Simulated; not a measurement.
# Cs2Sm2Cd2Te6, r2SCAN: a self-consistent calculation at fixed positions

Program: an electronic-structure code (development build), plane waves with its own PAW datasets. The cell matches entry 4304178 of the Crystallography Open Database, at 0.992 times its volume per atom.

## Input

Lengths are in Å, energies in eV and positions fractional. Keys for the starting density, mixing and convergence are left out.

```yaml
crystal:
  lattice:
    - [2.26719678, 8.37833715, 0.0]
    - [2.26719678, -8.37833715, 0.0]
    - [0.0, 0.0, -11.86120053]
  atoms:
    - { symbol: Cs, position: [0.24706, 0.75294, 0.25] }
    - { symbol: Cs, position: [0.75294, 0.24706, 0.75] }
    - { symbol: Sm, position: [0.5, 0.5, 0.5] }
    - { symbol: Sm, position: [0.5, 0.5, 0.0] }
    - { symbol: Cd, position: [0.96025, 0.03975, 0.25] }
    - { symbol: Cd, position: [0.03975, 0.96025, 0.75] }
    - { symbol: Te, position: [0.56455, 0.43545, 0.25] }
    - { symbol: Te, position: [0.43545, 0.56455, 0.75] }
    - { symbol: Te, position: [0.87472, 0.12528, 0.45085] }
    - { symbol: Te, position: [0.12528, 0.87472, 0.95085] }
    - { symbol: Te, position: [0.12528, 0.87472, 0.54915] }
    - { symbol: Te, position: [0.87472, 0.12528, 0.04915] }
kpoints:
  mp_grid: { grid: [4, 4, 2], shift: [0.0, 0.0, 0.0] }
magnetization:
  spin_polarized: false
scf:
  occupations: { method: fermi_dirac }
  lower_state_search: standard
hamiltonian:
  pseudopotentials: { kind: paw }
  xc: r2scan
basis:
  ecutwfc: 500
```

## Result

- Free energy: -86398.8154 eV per cell, -7199.9013 eV per atom (its zero depends on the PAW datasets)
- Energy extrapolated to zero smearing: -86398.6319 eV per cell
- Valence electrons: 186
- k-points at the start of the run: 14
- Spin: not polarised

Electrons near each atom are the smooth valence density's integral over a sphere (radii in Å: Cs 1.40, Sm 1.40, Cd 1.40, Te 1.40). The spheres may overlap, only waves up to 11 Å⁻¹ are summed, and the values aren't ionic charges.

| Atom | Electrons |
|---|---|
| Cs 1 | 6.68 |
| Cs 2 | 6.68 |
| Sm 3 | 13.61 |
| Sm 4 | 13.61 |
| Cd 5 | 18.76 |
| Cd 6 | 18.76 |
| Te 7 | 14.23 |
| Te 8 | 14.23 |
| Te 9 | 14.19 |
| Te 10 | 14.19 |
| Te 11 | 14.19 |
| Te 12 | 14.19 |

Long-wave Fourier components of the smooth valence density, as its integral over the cell times exp(-iG·r), in electrons:

| h k l | d, Å | Re | Im |
|---|---|---|---|
| 1 -1 0 | 8.378 | 66.9 | 0.00 |
| 1 -1 1 | 6.843 | 13.7 | 0.00 |
| 1 -1 -1 | 6.843 | -13.7 | 0.00 |
| 0 0 2 | 5.931 | -4.66 | 0.00 |
| 1 -1 2 | 4.841 | -12.0 | 0.00 |
| 1 -1 -2 | 4.841 | -12.0 | 0.00 |
| 0 1 0 | 4.377 | 21.0 | 0.00 |
| 1 0 0 | 4.377 | 21.0 | 0.00 |
| 2 -2 0 | 4.189 | 0.28 | 0.00 |
| 0 1 1 | 4.106 | -17.8 | 0.00 |
| 0 1 -1 | 4.106 | 17.8 | 0.00 |
| 1 0 1 | 4.106 | 17.8 | 0.00 |
| 1 0 -1 | 4.106 | -17.8 | 0.00 |
| 2 -2 1 | 3.950 | 3.68 | 0.00 |

This state isn't known to be the ground state.
